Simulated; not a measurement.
# Mn2S2, r2SCAN +U: a self-consistent calculation at fixed positions

Program: an electronic-structure code (development build), plane waves with its own PAW datasets. The cell is a known structure type with other elements put in, at an estimated volume. It was generated, and needn't be a real material.

## Input

Lengths are in Å, energies in eV and positions fractional. Keys for the starting density, mixing and convergence are left out.

```yaml
crystal:
  lattice:
    - [2.60432521, 2.60432521, 0.0]
    - [-2.60432521, 2.60432521, 0.0]
    - [0.0, 0.0, 5.20865042]
  atoms:
    - { symbol: Mn, position: [0.0, 0.0, 0.0], spin: 4.5 }
    - { symbol: Mn, position: [0.5, 0.5, 0.5], spin: -4.5 }
    - { symbol: S, position: [0.0, 0.0, 0.5] }
    - { symbol: S, position: [0.5, 0.5, 0.0] }
kpoints:
  mp_grid: { grid: [5, 5, 4], shift: [0.5, 0.5, 0.0] }
magnetization:
  spin_polarized: true
scf:
  occupations: { method: fermi_dirac }
hamiltonian:
  pseudopotentials: { kind: paw }
  xc: r2scan
  hubbard:
    sites: [{ species: Mn, l: d, u_eff: 2.7 }]
    projectors: all-electron-ortho-atomic
basis:
  ecutwfc: 500
```

## Result

- Free energy: -9622.9191 eV per cell, -2405.7298 eV per atom (its zero depends on the PAW datasets)
- Energy extrapolated to zero smearing: -9622.9190 eV per cell
- Valence electrons: 42
- k-points at the start of the run: 18
- Spin: collinear
- Total spin moment of the cell: about 0.0 μB

Electrons near each atom are the smooth valence density's integral over a sphere (radii in Å: Mn 1.40, S 1.32). The spheres may overlap, only waves up to 11 Å⁻¹ are summed, and the values aren't ionic charges. The spin moments are the program's own, from other spheres that don't overlap.

| Atom | Electrons | Spin moment, μB |
|---|---|---|
| Mn 1 | 13.86 | 4.52 |
| Mn 2 | 13.86 | -4.52 |
| S 3 | 5.51 | -0.04 |
| S 4 | 5.51 | 0.04 |

Long-wave Fourier components of the smooth valence density, as its integral over the cell times exp(-iG·r), in electrons:

| h k l | d, Å | Re | Im |
|---|---|---|---|
| 0 1 1 | 3.007 | 15.2 | 0.00 |
| 0 1 -1 | 3.007 | 15.2 | 0.00 |
| 1 0 1 | 3.007 | 15.2 | 0.00 |
| 1 0 -1 | 3.007 | 15.2 | 0.00 |
| 0 0 2 | 2.604 | 22.8 | 0.00 |
| 1 1 0 | 2.604 | 22.8 | 0.00 |
| 1 -1 0 | 2.604 | 22.8 | 0.00 |
| 0 2 0 | 1.841 | 14.9 | 0.00 |
| 1 1 2 | 1.841 | 14.9 | 0.00 |
| 1 1 -2 | 1.841 | 14.9 | 0.00 |
| 1 -1 2 | 1.841 | 14.9 | 0.00 |
| 1 -1 -2 | 1.841 | 14.9 | 0.00 |
| 2 0 0 | 1.841 | 14.9 | 0.00 |
| 0 1 3 | 1.571 | 11.4 | 0.00 |

This state isn't known to be the ground state.
